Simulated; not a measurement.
# Hf4C4, a composed functional: a self-consistent calculation at fixed positions

Program: an electronic-structure code (development build), plane waves with its own PAW datasets. The cell is a known structure type with other elements put in, at an estimated volume, with no exact symmetry. It was generated, and needn't be a real material.

## Input

Lengths are in Å, energies in eV and positions fractional. Keys for the starting density, mixing and convergence are left out.

```yaml
crystal:
  lattice:
    - [-2.18325251, -0.06211991, 2.17916682]
    - [2.15117237, -4.50602573, 2.27132552]
    - [2.20997669, 4.44059023, 2.08165118]
  atoms:
    - { symbol: Hf, position: [0.003602, 0.010174, 0.022084] }
    - { symbol: Hf, position: [0.980159, 0.479378, 0.479338] }
    - { symbol: Hf, position: [0.548453, 0.000601, 0.493938] }
    - { symbol: Hf, position: [0.503732, 0.506008, 0.991485] }
    - { symbol: C, position: [0.00271, 0.252166, 0.756759] }
    - { symbol: C, position: [0.997648, 0.754299, 0.269324] }
    - { symbol: C, position: [0.4678, 0.239253, 0.23028] }
    - { symbol: C, position: [0.476778, 0.74528, 0.744243] }
kpoints:
  mp_grid: { grid: [6, 4, 4], shift: [0.0, 0.5, 0.0] }
magnetization:
  spin_polarized: false
scf:
  occupations: { method: fermi_dirac }
  lower_state_search: "off"
hamiltonian:
  pseudopotentials: { kind: paw }
  xc:
    exchange: { pbe: { weight: 1.0, kappa: 1.189, mu: 0.244 } }
    correlation: { pbe: { weight: 1.0, beta: 0.0334 } }
basis:
  ecutwfc: 420
```

## Result

- Free energy: -64180.8023 eV per cell, -8022.6003 eV per atom (its zero depends on the PAW datasets)
- Energy extrapolated to zero smearing: -64180.7819 eV per cell
- Valence electrons: 120
- k-points at the start of the run: 48
- Spin: not polarised

Electrons near each atom are the smooth valence density's integral over a sphere (radii in Å: Hf 1.40, C 1.06). The spheres may overlap, only waves up to 11 Å⁻¹ are summed, and the values aren't ionic charges.

| Atom | Electrons |
|---|---|
| Hf 1 | 24.94 |
| Hf 2 | 24.81 |
| Hf 3 | 24.90 |
| Hf 4 | 24.80 |
| C 5 | 4.19 |
| C 6 | 4.26 |
| C 7 | 4.39 |
| C 8 | 4.07 |

Long-wave Fourier components of the smooth valence density, as its integral over the cell times exp(-iG·r), in electrons:

| h k l | d, Å | Re | Im |
|---|---|---|---|
| 0 1 0 | 5.123 | 0.35 | -3.54 |
| 0 0 1 | 5.024 | -0.01 | -5.54 |
| 0 1 -1 | 4.470 | 0.06 | 3.83 |
| 1 0 0 | 3.083 | 0.77 | 6.69 |
| 0 1 1 | 3.080 | -0.91 | -1.12 |
| 0 2 -1 | 2.705 | 0.11 | -3.33 |
| 1 1 0 | 2.666 | 0.92 | -1.54 |
| 0 1 -2 | 2.661 | 0.55 | 6.59 |
| 1 0 -1 | 2.657 | -1.29 | -2.27 |
| 1 -1 0 | 2.618 | 0.86 | 5.62 |
| 1 0 1 | 2.599 | -0.65 | -11.2 |
| 1 1 -1 | 2.586 | 53.2 | -5.24 |
| 0 2 0 | 2.562 | 53.3 | 0.47 |
| 0 0 2 | 2.512 | 52.1 | 2.56 |

This state isn't known to be the ground state.
